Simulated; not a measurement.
# Cl6Cs2Se, r2SCAN: a self-consistent calculation at fixed positions

Program: an electronic-structure code (development build), plane waves with its own PAW datasets. The cell is a crystal's, with a point defect. It was generated, and needn't be a real material. It carries a charge of -1 e.

## Input

Lengths are in Å, energies in eV and positions fractional. Keys for the starting density, mixing and convergence are left out.

```yaml
crystal:
  lattice:
    - [0.053863, 5.025941, 5.103532]
    - [5.044802, 0.025225, 5.13217]
    - [4.898507, 4.908285, 0.171519]
  atoms:
    - { symbol: Cl, position: [0.009205, 0.004339, 0.993453] }
    - { symbol: Cs, position: [0.248876, 0.258757, 0.249045] }
    - { symbol: Cs, position: [0.756894, 0.763261, 0.746506] }
    - { symbol: Se, position: [0.738156, 0.234474, 0.255112] }
    - { symbol: Cl, position: [0.230395, 0.752119, 0.237219] }
    - { symbol: Cl, position: [0.238516, 0.767385, 0.765774] }
    - { symbol: Cl, position: [0.767091, 0.24137, 0.758353] }
    - { symbol: Cl, position: [0.225723, 0.248014, 0.762146] }
    - { symbol: Cl, position: [0.761751, 0.774042, 0.228284] }
kpoints:
  mp_grid: { grid: [3, 3, 3], shift: [0.0, 0.0, 0.0] }
magnetization:
  spin_polarized: true
scf:
  occupations: { method: fermi_dirac }
hamiltonian:
  pseudopotentials: { kind: paw }
  xc: r2scan
total_charge: -1
basis:
  ecutwfc: 500
```

## Result

- Free energy: -23351.7191 eV per cell, -2594.6355 eV per atom (its zero depends on the PAW datasets)
- Energy extrapolated to zero smearing: -23351.6534 eV per cell
- Valence electrons: 77
- k-points at the start of the run: 14
- Spin: collinear
- Total spin moment of the cell: about 0.9 μB

Electrons near each atom are the smooth valence density's integral over a sphere (radii in Å: Cl 1.28, Cs 1.40, Se 1.40). The spheres may overlap, only waves up to 11 Å⁻¹ are summed, and the values aren't ionic charges. The spin moments are the program's own, from other spheres that don't overlap.

| Atom | Electrons | Spin moment, μB |
|---|---|---|
| Cl 1 | 6.27 | 0.35 |
| Cs 2 | 6.74 | 0.00 |
| Cs 3 | 6.74 | 0.00 |
| Se 4 | 14.92 | -0.05 |
| Cl 5 | 6.21 | 0.07 |
| Cl 6 | 6.27 | 0.02 |
| Cl 7 | 6.20 | 0.07 |
| Cl 8 | 6.22 | 0.14 |
| Cl 9 | 6.21 | 0.15 |

Long-wave Fourier components of the smooth valence density, as the integral over the cell of the density times exp(-iG·r), in electrons:

| h k l | d, Å | Re | Im |
|---|---|---|---|
| 1 1 1 | 5.840 | 10.7 | -8.41 |
| 0 1 0 | 5.803 | 9.14 | -8.59 |
| 1 0 0 | 5.759 | 7.90 | 8.19 |
| 0 0 1 | 5.579 | 7.48 | -8.14 |
| 1 1 0 | 5.027 | 12.8 | 3.34 |
| 1 0 1 | 4.952 | 13.0 | 0.92 |
| 0 1 1 | 4.941 | -3.66 | 0.87 |
| 1 2 1 | 3.598 | -3.97 | -2.14 |
| 2 1 1 | 3.581 | 11.2 | 0.36 |
| 1 -1 0 | 3.533 | -4.35 | 0.87 |
| 0 1 -1 | 3.478 | 10.9 | 1.34 |
| 1 1 2 | 3.464 | -4.17 | -1.02 |
| 1 0 -1 | 3.455 | -4.38 | -2.69 |
| 2 2 1 | 3.077 | 7.39 | -7.15 |

This state isn't known to be the ground state.
